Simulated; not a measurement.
# In4Tb2N2Ni, PBE: a self-consistent calculation at fixed positions

Program: an electronic-structure code (development build), plane waves with its own PAW datasets. The cell is a known structure type with other elements put in, then strained and with its atoms displaced. It was generated, and needn't be a real material.

## Input

Lengths are in Å, energies in eV and positions fractional. Keys for the starting density, mixing and convergence are left out.

```yaml
crystal:
  lattice:
    - [-0.011601, 4.484935, -0.001137]
    - [4.461243, -0.011601, 0.004451]
    - [2.214408, 2.239326, -10.468106]
  atoms:
    - { symbol: In, position: [0.098777, 0.579902, 0.860403] }
    - { symbol: In, position: [0.590221, 0.128865, 0.859688] }
    - { symbol: In, position: [0.882767, 0.426998, 0.145279] }
    - { symbol: In, position: [0.369343, 0.91005, 0.144744] }
    - { symbol: Tb, position: [0.154573, 0.152224, 0.657844] }
    - { symbol: Tb, position: [0.760743, 0.813465, 0.36662] }
    - { symbol: "N", position: [0.297926, 0.340915, 0.321887] }
    - { symbol: "N", position: [0.687136, 0.645829, 0.656045] }
    - { symbol: Ni, position: [0.984007, 0.050432, 0.000856] }
kpoints:
  mp_grid: { grid: [4, 4, 2], shift: [0.0, 0.5, 0.5] }
magnetization:
  spin_polarized: false
scf:
  occupations: { method: fermi_dirac }
  lower_state_search: "off"
hamiltonian:
  pseudopotentials: { kind: paw }
  xc: pbe
basis:
  ecutwfc: 420
```

## Result

- Free energy: -48873.9025 eV per cell, -5430.4336 eV per atom (its zero depends on the PAW datasets)
- Energy extrapolated to zero smearing: -48873.0100 eV per cell
- Valence electrons: 118
- k-points at the start of the run: 16
- Spin: not polarised

Electrons near each atom are the smooth valence density's integral over a sphere (radii in Å: In 1.40, Tb 1.40, N 1.02, Ni 1.38). The spheres may overlap, only waves up to 11 Å⁻¹ are summed, and the values aren't ionic charges.

| Atom | Electrons |
|---|---|
| In 1 | 11.55 |
| In 2 | 11.54 |
| In 3 | 11.51 |
| In 4 | 11.49 |
| Tb 5 | 16.78 |
| Tb 6 | 16.72 |
| N 7 | 4.33 |
| N 8 | 4.34 |
| Ni 9 | 17.74 |

Long-wave Fourier components of the smooth valence density, as its integral over the cell times exp(-iG·r), in electrons:

| h k l | d, Å | Re | Im |
|---|---|---|---|
| 0 0 1 | 10.470 | 21.6 | 0.79 |
| 0 0 2 | 5.235 | -5.50 | 0.70 |
| 1 0 1 | 4.386 | 26.0 | 2.48 |
| 1 0 0 | 4.385 | 22.3 | 2.95 |
| 0 1 0 | 4.365 | 21.7 | -5.03 |
| 0 1 1 | 4.362 | 23.9 | -6.90 |
| 1 0 2 | 3.774 | -4.16 | -0.83 |
| 1 0 -1 | 3.772 | -1.02 | -7.21 |
| 0 1 -1 | 3.762 | -7.55 | -9.74 |
| 0 1 2 | 3.756 | -0.73 | -3.15 |
| 0 0 3 | 3.490 | 14.8 | -2.70 |
| 1 -1 0 | 3.171 | 12.5 | 4.37 |
| 1 1 1 | 3.155 | 14.5 | 4.95 |
| 1 0 3 | 3.062 | 26.8 | 1.61 |

This state isn't known to be the ground state.
